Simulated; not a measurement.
# O4I2Hg2Ba2, PBEsol: a self-consistent calculation at fixed positions

Program: an electronic-structure code (development build), plane waves with its own PAW datasets. The cell is a known structure type with other elements put in, at an estimated volume. It was generated, and needn't be a real material.

## Input

Lengths are in Å, energies in eV and positions fractional. Keys for the starting density, mixing and convergence are left out.

```yaml
crystal:
  lattice:
    - [6.054368, 0.0, 0.0]
    - [3.027184, -7.017189, 0.0]
    - [0.0, 0.0, -5.826173]
  atoms:
    - { symbol: O, position: [0.251, 0.0, 0.0] }
    - { symbol: O, position: [0.749, 0.0, 0.5] }
    - { symbol: O, position: [0.749, 0.0, 0.0] }
    - { symbol: O, position: [0.251, 0.0, 0.5] }
    - { symbol: I, position: [0.748, 0.504, 0.75] }
    - { symbol: I, position: [0.252, 0.496, 0.25] }
    - { symbol: Hg, position: [0.0689, 0.8622, 0.75] }
    - { symbol: Hg, position: [0.9311, 0.1378, 0.25] }
    - { symbol: Ba, position: [0.3971, 0.2058, 0.75] }
    - { symbol: Ba, position: [0.6029, 0.7942, 0.25] }
kpoints:
  mp_grid: { grid: [3, 3, 3], shift: [0.0, 0.5, 0.5] }
magnetization:
  spin_polarized: false
scf:
  occupations: { method: fermi_dirac, width: 0.0871 }
  lower_state_search: "off"
hamiltonian:
  pseudopotentials: { kind: paw }
  xc: pbesol
basis:
  ecutwfc: 420
```

## Result

- Free energy: -56169.3791 eV per cell, -5616.9379 eV per atom (its zero depends on the PAW datasets)
- Energy extrapolated to zero smearing: -56169.2824 eV per cell
- Valence electrons: 118
- k-points at the start of the run: 8
- Spin: not polarised

Electrons near each atom are the smooth valence density's integral over a sphere (radii in Å: O 0.95, I 1.40, Hg 1.40, Ba 1.40). The spheres may overlap, only waves up to 11 Å⁻¹ are summed, and the values aren't ionic charges.

| Atom | Electrons |
|---|---|
| O 1 | 5.47 |
| O 2 | 5.47 |
| O 3 | 5.47 |
| O 4 | 5.47 |
| I 5 | 15.08 |
| I 6 | 15.08 |
| Hg 7 | 18.39 |
| Hg 8 | 18.39 |
| Ba 9 | 7.43 |
| Ba 10 | 7.43 |

Long-wave Fourier components of the smooth valence density, as its integral over the cell times exp(-iG·r), in electrons:

| h k l | d, Å | Re | Im |
|---|---|---|---|
| 0 1 0 | 7.017 | 20.3 | 0.00 |
| 1 0 0 | 5.559 | 19.3 | 0.00 |
| 1 1 0 | 5.559 | 19.3 | 0.00 |
| 0 1 1 | 4.482 | -13.3 | 0.00 |
| 0 1 -1 | 4.482 | 13.3 | 0.00 |
| 1 0 1 | 4.022 | -5.99 | 0.00 |
| 1 0 -1 | 4.022 | 5.99 | 0.00 |
| 1 1 1 | 4.022 | 5.99 | 0.00 |
| 1 1 -1 | 4.022 | -5.99 | 0.00 |
| 1 2 0 | 3.702 | 11.9 | 0.00 |
| 1 -1 0 | 3.702 | 11.9 | 0.00 |
| 0 2 0 | 3.509 | 30.2 | 0.00 |
| 1 2 1 | 3.124 | -52.6 | 0.00 |
| 1 2 -1 | 3.124 | 52.6 | 0.00 |

This state isn't known to be the ground state.
